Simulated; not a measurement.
# O2B2H2, PBE0: a self-consistent calculation at fixed positions

Program: an electronic-structure code (development build), plane waves with its own PAW datasets. The cell is a known structure type with other elements put in, at an estimated volume. It was generated, and needn't be a real material.

## Input

Lengths are in Å, energies in eV and positions fractional. Keys for the starting density, mixing and convergence are left out.

```yaml
crystal:
  lattice:
    - [2.788635, 0.0, 0.0]
    - [0.0, 2.783763, 0.0]
    - [1.117038, 0.0, 4.635428]
  atoms:
    - { symbol: O, position: [0.937, 0.25, 0.227] }
    - { symbol: O, position: [0.063, 0.75, 0.773] }
    - { symbol: B, position: [0.491, 0.25, 0.829] }
    - { symbol: B, position: [0.509, 0.75, 0.171] }
    - { symbol: H, position: [0.668, 0.25, 0.386] }
    - { symbol: H, position: [0.332, 0.75, 0.614] }
kpoints:
  mp_grid: { grid: [4, 4, 2], shift: [0, 0, 0] }
magnetization:
  spin_polarized: false
scf:
  occupations: { method: fermi_dirac }
hamiltonian:
  pseudopotentials: { kind: paw }
  xc: pbe0
basis:
  ecutwfc: 420
```

## Result

The hybrid ran on the mesh above. Its free energy and density were then corrected to a 7×6×4 mesh, by adding the change that a PBE run showed between the two meshes.

- Free energy: -1466.7488 eV per cell, -244.4581 eV per atom (its zero depends on the PAW datasets)
- Valence electrons: 20
- k-points at the start of the run: 18
- Spin: not polarised

Electrons near each atom are the smooth valence density's integral over a sphere (radii in Å: O 0.95, B 1.15, H 0.66). The spheres may overlap, only waves up to 11 Å⁻¹ are summed, and the values aren't ionic charges.

| Atom | Electrons |
|---|---|
| O 1 | 5.90 |
| O 2 | 5.90 |
| B 3 | 2.50 |
| B 4 | 2.50 |
| H 5 | 1.20 |
| H 6 | 1.20 |

Long-wave Fourier components of the smooth valence density, as its integral over the cell times exp(-iG·r), in electrons:

| h k l | d, Å | Re | Im |
|---|---|---|---|
| 0 0 1 | 4.635 | 2.34 | 0.00 |
| 1 0 0 | 2.711 | 5.02 | 0.00 |
| 1 0 1 | 2.623 | 4.02 | 0.00 |
| 0 1 1 | 2.386 | -6.67 | 0.00 |
| 0 1 -1 | 2.386 | 6.67 | 0.00 |
| 0 0 2 | 2.318 | -7.38 | 0.00 |
| 1 0 -1 | 2.133 | -2.45 | 0.00 |
| 1 0 2 | 2.010 | -5.02 | 0.00 |
| 1 1 0 | 1.942 | 2.95 | 0.00 |
| 1 -1 0 | 1.942 | -2.95 | 0.00 |
| 1 1 1 | 1.909 | -5.63 | 0.00 |
| 1 -1 1 | 1.909 | 5.63 | 0.00 |
| 0 1 2 | 1.781 | -0.50 | 0.00 |
| 0 1 -2 | 1.781 | 0.50 | 0.00 |

This state isn't known to be the ground state.
